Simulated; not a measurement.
# Sc10Sn6, a composed functional: a self-consistent calculation at fixed positions

Program: an electronic-structure code (development build), plane waves with its own PAW datasets. The cell is strained, with displaced atoms. It was generated, and needn't be a real material.

## Input

Lengths are in Å, energies in eV and positions fractional. Keys for the starting density, mixing and convergence are left out.

```yaml
crystal:
  lattice:
    - [8.006379, 0.085387, 0.056398]
    - [-3.929242, 7.456429, -0.042304]
    - [0.040899, -0.011811, 5.686306]
  atoms:
    - { symbol: Sc, position: [0.237908, 0.003765, 0.25384] }
    - { symbol: Sc, position: [0.232462, 0.223902, 0.762022] }
    - { symbol: Sc, position: [0.990531, 0.234992, 0.255143] }
    - { symbol: Sc, position: [0.77131, 0.001418, 0.749989] }
    - { symbol: Sc, position: [0.757293, 0.762377, 0.249867] }
    - { symbol: Sc, position: [0.999749, 0.751736, 0.75231] }
    - { symbol: Sc, position: [0.338549, 0.675006, 0.992301] }
    - { symbol: Sc, position: [0.665481, 0.336514, 0.502551] }
    - { symbol: Sc, position: [0.680416, 0.336671, 0.002859] }
    - { symbol: Sc, position: [0.326156, 0.65969, 0.493976] }
    - { symbol: Sn, position: [0.607323, 0.000466, 0.248585] }
    - { symbol: Sn, position: [0.592133, 0.603208, 0.747521] }
    - { symbol: Sn, position: [0.987917, 0.597661, 0.249478] }
    - { symbol: Sn, position: [0.390109, 0.000939, 0.743592] }
    - { symbol: Sn, position: [0.395309, 0.394092, 0.231243] }
    - { symbol: Sn, position: [0.009583, 0.402591, 0.744074] }
kpoints:
  mp_grid: { grid: [3, 3, 3], shift: [0.0, 0.5, 0.0] }
magnetization:
  spin_polarized: false
scf:
  occupations: { method: gaussian, width: 0.0402 }
  lower_state_search: "off"
hamiltonian:
  pseudopotentials: { kind: paw }
  xc: { exchange: { slater: 0.14, b88: 0.86 }, correlation: lyp }
basis:
  ecutwfc: 420
```

## Result

- Free energy: -57379.1947 eV per cell, -3586.1997 eV per atom (its zero depends on the PAW datasets)
- Energy extrapolated to zero smearing: -57379.1865 eV per cell
- Valence electrons: 194
- k-points at the start of the run: 14
- Spin: not polarised

Electrons near each atom are the smooth valence density's integral over a sphere (radii in Å: Sc 1.40, Sn 1.40). The spheres may overlap, only waves up to 11 Å⁻¹ are summed, and the values aren't ionic charges.

| Atom | Electrons |
|---|---|
| Sc 1 | 9.50 |
| Sc 2 | 9.58 |
| Sc 3 | 9.56 |
| Sc 4 | 9.49 |
| Sc 5 | 9.57 |
| Sc 6 | 9.55 |
| Sc 7 | 9.77 |
| Sc 8 | 9.74 |
| Sc 9 | 9.77 |
| Sc 10 | 9.76 |
| Sn 11 | 12.62 |
| Sn 12 | 12.62 |
| Sn 13 | 12.64 |
| Sn 14 | 12.61 |
| Sn 15 | 12.61 |
| Sn 16 | 12.64 |

Long-wave Fourier components of the smooth valence density, as the integral over the cell of the density times exp(-iG·r), in electrons:

| h k l | d, Å | Re | Im |
|---|---|---|---|
| 0 1 0 | 7.498 | -12.3 | -0.22 |
| 1 0 0 | 7.123 | -10.5 | 0.13 |
| 1 -1 0 | 7.002 | -11.7 | 0.22 |
| 0 0 1 | 5.686 | 0.74 | 0.12 |
| 0 1 -1 | 4.540 | 0.73 | -0.28 |
| 0 1 1 | 4.521 | -1.40 | -0.62 |
| 1 0 1 | 4.467 | 2.31 | 0.28 |
| 1 -1 1 | 4.445 | 1.44 | 0.21 |
| 1 0 -1 | 4.420 | -4.15 | -0.77 |
| 1 -1 -1 | 4.383 | 1.45 | 0.07 |
| 1 1 0 | 4.279 | -8.67 | -2.04 |
| 1 -2 0 | 4.201 | -5.57 | 0.39 |
| 2 -1 0 | 4.002 | -11.0 | -1.38 |
| 0 2 0 | 3.749 | 2.11 | -2.68 |

This state isn't known to be the ground state.
